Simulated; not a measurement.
# K2Sb2Al2N7, a composed functional: a self-consistent calculation at fixed positions

Program: an electronic-structure code (development build), plane waves with its own PAW datasets. The cell is a known structure type with other elements put in, at an estimated volume. It was generated, and needn't be a real material.

## Input

Lengths are in Å, energies in eV and positions fractional. Keys for the starting density, mixing and convergence are left out.

```yaml
crystal:
  lattice:
    - [5.63783, 0.0, 0.0]
    - [-2.818915, 4.882506, 0.0]
    - [0.0, 0.0, 8.052613]
  atoms:
    - { symbol: K, position: [0.33333, 0.66667, 0.58969] }
    - { symbol: K, position: [0.66667, 0.33333, 0.41031] }
    - { symbol: Sb, position: [0.33333, 0.66667, 0.15516] }
    - { symbol: Sb, position: [0.66667, 0.33333, 0.84484] }
    - { symbol: Al, position: [0.0, 0.0, 0.21158] }
    - { symbol: Al, position: [0.0, 0.0, 0.78842] }
    - { symbol: "N", position: [0.16874, 0.83126, 0.2895] }
    - { symbol: "N", position: [0.16874, 0.33748, 0.2895] }
    - { symbol: "N", position: [0.66252, 0.83126, 0.2895] }
    - { symbol: "N", position: [0.83126, 0.16874, 0.7105] }
    - { symbol: "N", position: [0.33748, 0.16874, 0.7105] }
    - { symbol: "N", position: [0.83126, 0.66252, 0.7105] }
    - { symbol: "N", position: [0.0, 0.0, 0.0] }
kpoints:
  mp_grid: { grid: [4, 4, 3], shift: [0.0, 0.0, 0.5] }
magnetization:
  spin_polarized: false
scf:
  occupations: { method: fermi_dirac, width: 0.0154 }
  lower_state_search: "off"
hamiltonian:
  pseudopotentials: { kind: paw }
  xc:
    exchange: { pbe: { weight: 1.0, kappa: 0.662, mu: 0.128 } }
    correlation: { pbe: { weight: 1.0, beta: 0.0311 } }
basis:
  ecutwfc: 420
```

## Result

- Free energy: -19583.2084 eV per cell, -1506.4006 eV per atom (its zero depends on the PAW datasets)
- Energy extrapolated to zero smearing: -19583.2014 eV per cell
- Valence electrons: 89
- k-points at the start of the run: 9
- Spin: not polarised

Electrons near each atom are the smooth valence density's integral over a sphere (radii in Å: K 1.40, Sb 1.40, Al 1.40, N 1.02). The spheres may overlap, only waves up to 11 Å⁻¹ are summed, and the values aren't ionic charges.

| Atom | Electrons |
|---|---|
| K 1 | 7.87 |
| K 2 | 7.87 |
| Sb 3 | 13.77 |
| Sb 4 | 13.77 |
| Al 5 | 4.70 |
| Al 6 | 4.70 |
| N 7 | 4.85 |
| N 8 | 4.85 |
| N 9 | 4.85 |
| N 10 | 4.85 |
| N 11 | 4.85 |
| N 12 | 4.85 |
| N 13 | 4.86 |

Long-wave Fourier components of the smooth valence density, as its integral over the cell times exp(-iG·r), in electrons:

| h k l | d, Å | Re | Im |
|---|---|---|---|
| 0 0 1 | 8.053 | 0.35 | 0.00 |
| 1 0 0 | 4.883 | -7.03 | 0.00 |
| 1 -1 0 | 4.883 | -7.03 | 0.00 |
| 0 1 0 | 4.883 | -7.03 | 0.00 |
| 0 1 1 | 4.175 | 20.2 | 0.00 |
| 0 1 -1 | 4.175 | -13.8 | 0.00 |
| 1 0 1 | 4.175 | -13.8 | 0.00 |
| 1 0 -1 | 4.175 | 20.2 | 0.00 |
| 1 -1 1 | 4.175 | 20.2 | 0.00 |
| 1 -1 -1 | 4.175 | -13.8 | 0.00 |
| 0 0 2 | 4.026 | -22.2 | 0.00 |
| 0 1 2 | 3.106 | 20.5 | 0.00 |
| 0 1 -2 | 3.106 | -19.1 | 0.00 |
| 1 0 2 | 3.106 | -19.1 | 0.00 |

This state isn't known to be the ground state.
